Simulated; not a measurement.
# C3ONH3, r2SCAN: a self-consistent calculation at fixed positions

Program: an electronic-structure code (development build), plane waves with its own PAW datasets. The system is an isolated atom, molecule or cluster in a periodic box.

## Input

Lengths are in Å, energies in eV and positions fractional. Keys for the starting density, mixing and convergence are left out.

```yaml
crystal:
  lattice:
    - [11.82398, 0.0, 0.0]
    - [0.0, 12.516544, 0.0]
    - [0.0, 0.0, 10.907465]
  atoms:
    - { symbol: C, position: [0.458628656, 0.458303585, 0.546101717], spin: 1.0 }
    - { symbol: O, position: [0.458993387, 0.560260468, 0.57692906], spin: 0.0 }
    - { symbol: C, position: [0.556876154, 0.437370155, 0.457332254], spin: 0.0 }
    - { symbol: "N", position: [0.613583601, 0.523995075, 0.446633479], spin: 0.0 }
    - { symbol: C, position: [0.561545169, 0.605643552, 0.521914054], spin: 1.0 }
    - { symbol: H, position: [0.378972941, 0.443165767, 0.4981257], spin: 0.0 }
    - { symbol: H, position: [0.575450216, 0.364582418, 0.411193322], spin: 0.0 }
    - { symbol: H, position: [0.621027059, 0.635417582, 0.588806678], spin: 0.0 }
kpoints:
  mp_grid: { grid: [1, 1, 1], shift: [0.0, 0.0, 0.0] }
magnetization:
  spin_polarized: true
scf:
  occupations: { method: fermi_dirac }
hamiltonian:
  pseudopotentials: { kind: paw }
  xc: r2scan
basis:
  ecutwfc: 500
```

## Result

- Free energy: -1751.7069 eV per cell, -218.9634 eV per atom (its zero depends on the PAW datasets)
- Energy extrapolated to zero smearing: -1751.7069 eV per cell
- Valence electrons: 26
- k-points at the start of the run: 1
- Spin: collinear, with every site's spin moment under 0.01 μB

Electrons near each atom are the smooth valence density's integral over a sphere (radii in Å: C 1.06, O 0.95, N 1.02, H 0.66). The spheres may overlap, only waves up to 11 Å⁻¹ are summed, and the values aren't ionic charges.

| Atom | Electrons |
|---|---|
| C 1 | 4.73 |
| O 2 | 5.96 |
| C 3 | 4.83 |
| N 4 | 5.42 |
| C 5 | 4.43 |
| H 6 | 0.86 |
| H 7 | 0.90 |
| H 8 | 0.87 |

Long-wave Fourier components of the smooth valence density, as its integral over the cell times exp(-iG·r), in electrons:

| h k l | d, Å | Re | Im |
|---|---|---|---|
| 0 1 0 | 12.517 | -22.9 | 2.55 |
| 1 0 0 | 11.824 | -22.5 | 3.96 |
| 0 0 1 | 10.908 | -23.4 | 1.68 |
| 1 1 0 | 8.595 | 18.8 | -5.42 |
| 1 -1 0 | 8.595 | 20.7 | -1.11 |
| 0 1 1 | 8.223 | 18.8 | -3.65 |
| 0 1 -1 | 8.223 | 22.4 | -0.86 |
| 1 0 1 | 8.017 | 22.4 | -5.52 |
| 1 0 -1 | 8.017 | 18.1 | -1.74 |
| 1 1 1 | 6.751 | -17.4 | 6.31 |
| 1 1 -1 | 6.751 | -16.5 | 3.52 |
| 1 -1 1 | 6.751 | -22.4 | 2.97 |
| 1 -1 -1 | 6.751 | -15.0 | -0.79 |
| 0 2 0 | 6.258 | 15.2 | -3.80 |

This state isn't known to be the ground state.
